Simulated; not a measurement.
# ZrCo3B2, PBE with spin-orbit coupling: a self-consistent calculation at fixed positions

Program: an electronic-structure code (development build), plane waves with its own PAW datasets. The cell matches entry 1510632 of the Crystallography Open Database, at 0.984 times its volume per atom.

## Input

Lengths are in Å, energies in eV and positions fractional. Keys for the starting density, mixing and convergence are left out.

```yaml
crystal:
  lattice:
    - [2.418354, 4.18871, 0.0]
    - [-2.418354, 4.18871, 0.0]
    - [0.0, 0.0, 3.026547]
  atoms:
    - { symbol: Zr, position: [0.0, 0.0, 0.0] }
    - { symbol: Co, position: [0.5, 0.5, 0.5], spin: 3, spin_axis: [0.0, 0.0, 1.0] }
    - { symbol: Co, position: [0.5, 0.0, 0.5], spin: 3, spin_axis: [0.0, 0.0, 1.0] }
    - { symbol: Co, position: [0.0, 0.5, 0.5], spin: 3, spin_axis: [0.0, 0.0, 1.0] }
    - { symbol: B, position: [0.3333, 0.3334, 0.0] }
    - { symbol: B, position: [0.6666, 0.6667, 0.0] }
kpoints:
  mp_grid: { grid: [4, 4, 6], shift: [0.0, 0.0, 0.0] }
magnetization:
  noncollinear: true
  spin_orbit: true
scf:
  occupations: { method: fermi_dirac, width: 0.0446 }
hamiltonian:
  pseudopotentials: { kind: paw_fr }
  xc: pbe
basis:
  ecutwfc: 420
```

## Result

- Free energy: -19879.1921 eV per cell, -3313.1987 eV per atom (its zero depends on the PAW datasets)
- Energy extrapolated to zero smearing: -19879.1849 eV per cell
- Valence electrons: 69
- k-points at the start of the run: 40
- Spin: spinor wavefunctions, with every site's spin moment under 0.01 μB

Electrons near each atom are the smooth valence density's integral over a sphere (radii in Å: Zr 1.40, Co 1.39, B 1.15). The spheres may overlap, only waves up to 11 Å⁻¹ are summed, and the values aren't ionic charges.

| Atom | Electrons |
|---|---|
| Zr 1 | 10.04 |
| Co 2 | 17.58 |
| Co 3 | 17.58 |
| Co 4 | 17.58 |
| B 5 | 3.19 |
| B 6 | 3.19 |

Long-wave Fourier components of the smooth valence density, as its integral over the cell times exp(-iG·r), in electrons:

| h k l | d, Å | Re | Im |
|---|---|---|---|
| 0 1 0 | 4.189 | -8.37 | 0.00 |
| 1 0 0 | 4.189 | -8.37 | 0.00 |
| 1 1 0 | 4.189 | -8.36 | 0.00 |
| 0 0 1 | 3.026 | -29.3 | 0.00 |
| 0 1 1 | 2.453 | 14.7 | 0.00 |
| 0 1 -1 | 2.453 | 14.7 | 0.00 |
| 1 0 1 | 2.453 | 14.7 | 0.00 |
| 1 0 -1 | 2.453 | 14.7 | 0.00 |
| 1 1 1 | 2.453 | 14.7 | 0.00 |
| 1 1 -1 | 2.453 | 14.7 | 0.00 |
| 1 -1 0 | 2.418 | -4.94 | 0.00 |
| 1 2 0 | 2.418 | -4.94 | 0.00 |
| 2 1 0 | 2.418 | -4.94 | 0.00 |
| 0 2 0 | 2.094 | 32.6 | 0.00 |

This state isn't known to be the ground state.
